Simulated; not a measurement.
# La2I2P2O2, PBE: a self-consistent calculation at fixed positions

Program: an electronic-structure code (development build), plane waves with its own PAW datasets. The cell is a known structure type with other elements put in, at an estimated volume. It was generated, and needn't be a real material.

## Input

Lengths are in Å, energies in eV and positions fractional. Keys for the starting density, mixing and convergence are left out.

```yaml
crystal:
  lattice:
    - [4.442739, 0.0, 0.0]
    - [0.0, 4.442739, 0.0]
    - [0.0, 0.0, 9.623386]
  atoms:
    - { symbol: La, position: [0.25, 0.25, 0.14154] }
    - { symbol: La, position: [0.75, 0.75, 0.85846] }
    - { symbol: I, position: [0.75, 0.25, 0.5] }
    - { symbol: I, position: [0.25, 0.75, 0.5] }
    - { symbol: P, position: [0.25, 0.25, 0.6512] }
    - { symbol: P, position: [0.75, 0.75, 0.3488] }
    - { symbol: O, position: [0.75, 0.25, 0.0] }
    - { symbol: O, position: [0.25, 0.75, 0.0] }
kpoints:
  mp_grid: { grid: [4, 4, 2], shift: [0.5, 0.5, 0.0] }
magnetization:
  spin_polarized: false
scf:
  occupations: { method: fermi_dirac }
  lower_state_search: "off"
hamiltonian:
  pseudopotentials: { kind: paw }
  xc: pbe
basis:
  ecutwfc: 420
```

## Result

- Free energy: -30172.8125 eV per cell, -3771.6016 eV per atom (its zero depends on the PAW datasets)
- Energy extrapolated to zero smearing: -30172.7417 eV per cell
- Valence electrons: 78
- k-points at the start of the run: 6
- Spin: not polarised

Electrons near each atom are the smooth valence density's integral over a sphere (radii in Å: La 1.40, I 1.40, P 1.39, O 0.95). The spheres may overlap, only waves up to 11 Å⁻¹ are summed, and the values aren't ionic charges.

| Atom | Electrons |
|---|---|
| La 1 | 8.05 |
| La 2 | 8.05 |
| I 3 | 15.21 |
| I 4 | 15.21 |
| P 5 | 4.45 |
| P 6 | 4.45 |
| O 7 | 5.55 |
| O 8 | 5.55 |

Long-wave Fourier components of the smooth valence density, as its integral over the cell times exp(-iG·r), in electrons:

| h k l | d, Å | Re | Im |
|---|---|---|---|
| 0 0 1 | 9.623 | -13.2 | 0.00 |
| 0 0 2 | 4.812 | 33.1 | 0.00 |
| 0 1 1 | 4.034 | -4.51 | 0.00 |
| 0 1 -1 | 4.034 | 4.51 | 0.00 |
| 1 0 1 | 4.034 | -4.51 | 0.00 |
| 1 0 -1 | 4.034 | 4.51 | 0.00 |
| 0 1 2 | 3.264 | -12.8 | 0.00 |
| 0 1 -2 | 3.264 | 12.8 | 0.00 |
| 1 0 2 | 3.264 | -12.8 | 0.00 |
| 1 0 -2 | 3.264 | 12.8 | 0.00 |
| 0 0 3 | 3.208 | -15.8 | 0.00 |
| 1 1 0 | 3.142 | 17.8 | 0.00 |
| 1 -1 0 | 3.142 | -17.8 | 0.00 |
| 1 1 1 | 2.986 | -13.9 | 0.00 |

This state isn't known to be the ground state.
